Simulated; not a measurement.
# In2Si2N7, r2SCAN: a self-consistent calculation at fixed positions

Program: an electronic-structure code (development build), plane waves with its own PAW datasets. The cell is a known structure type with other elements put in, at an estimated volume. It was generated, and needn't be a real material.

## Input

Lengths are in Å, energies in eV and positions fractional. Keys for the starting density, mixing and convergence are left out.

```yaml
crystal:
  lattice:
    - [3.323956, 4.316227, 0.0]
    - [3.323956, -4.316227, 0.0]
    - [1.057526, 0.0, -4.602641]
  atoms:
    - { symbol: In, position: [0.30771, 0.69229, 0.0] }
    - { symbol: In, position: [0.69229, 0.30771, 0.0] }
    - { symbol: Si, position: [0.2203, 0.2203, 0.5899] }
    - { symbol: Si, position: [0.7797, 0.7797, 0.4101] }
    - { symbol: "N", position: [0.0, 0.0, 0.5] }
    - { symbol: "N", position: [0.3902, 0.3902, 0.2823] }
    - { symbol: "N", position: [0.6098, 0.6098, 0.7177] }
    - { symbol: "N", position: [0.3912, 0.0784, 0.7817] }
    - { symbol: "N", position: [0.9216, 0.6088, 0.2183] }
    - { symbol: "N", position: [0.6088, 0.9216, 0.2183] }
    - { symbol: "N", position: [0.0784, 0.3912, 0.7817] }
kpoints:
  mp_grid: { grid: [4, 4, 4], shift: [0.0, 0.0, 0.5] }
magnetization:
  spin_polarized: false
scf:
  occupations: { method: fermi_dirac }
  lower_state_search: "off"
hamiltonian:
  pseudopotentials: { kind: paw }
  xc: r2scan
basis:
  ecutwfc: 500
```

## Result

- Free energy: -15187.2142 eV per cell, -1380.6558 eV per atom (its zero depends on the PAW datasets)
- Energy extrapolated to zero smearing: -15187.0787 eV per cell
- Valence electrons: 69
- k-points at the start of the run: 20
- Spin: not polarised

Electrons near each atom are the smooth valence density's integral over a sphere (radii in Å: In 1.40, Si 1.40, N 1.02). The spheres may overlap, only waves up to 11 Å⁻¹ are summed, and the values aren't ionic charges.

| Atom | Electrons |
|---|---|
| In 1 | 11.81 |
| In 2 | 11.81 |
| Si 3 | 7.00 |
| Si 4 | 7.00 |
| N 5 | 5.12 |
| N 6 | 4.95 |
| N 7 | 4.95 |
| N 8 | 4.93 |
| N 9 | 4.93 |
| N 10 | 4.93 |
| N 11 | 4.93 |

Long-wave Fourier components of the smooth valence density, as its integral over the cell times exp(-iG·r), in electrons:

| h k l | d, Å | Re | Im |
|---|---|---|---|
| 0 1 0 | 5.182 | -7.90 | 0.00 |
| 1 0 0 | 5.182 | -7.90 | 0.00 |
| 0 0 1 | 4.603 | 13.4 | 0.00 |
| 1 -1 0 | 4.316 | -4.15 | 0.00 |
| 0 1 1 | 3.795 | -4.01 | 0.00 |
| 1 0 1 | 3.795 | -4.01 | 0.00 |
| 1 1 0 | 3.240 | 4.39 | 0.00 |
| 0 1 -1 | 3.171 | -12.8 | 0.00 |
| 1 0 -1 | 3.171 | -12.8 | 0.00 |
| 1 -1 1 | 3.148 | -19.7 | 0.00 |
| 1 -1 -1 | 3.148 | -19.7 | 0.00 |
| 1 1 1 | 2.982 | 19.7 | 0.00 |
| 1 -2 0 | 2.630 | 9.35 | 0.00 |
| 2 -1 0 | 2.630 | 9.35 | 0.00 |

This state isn't known to be the ground state.
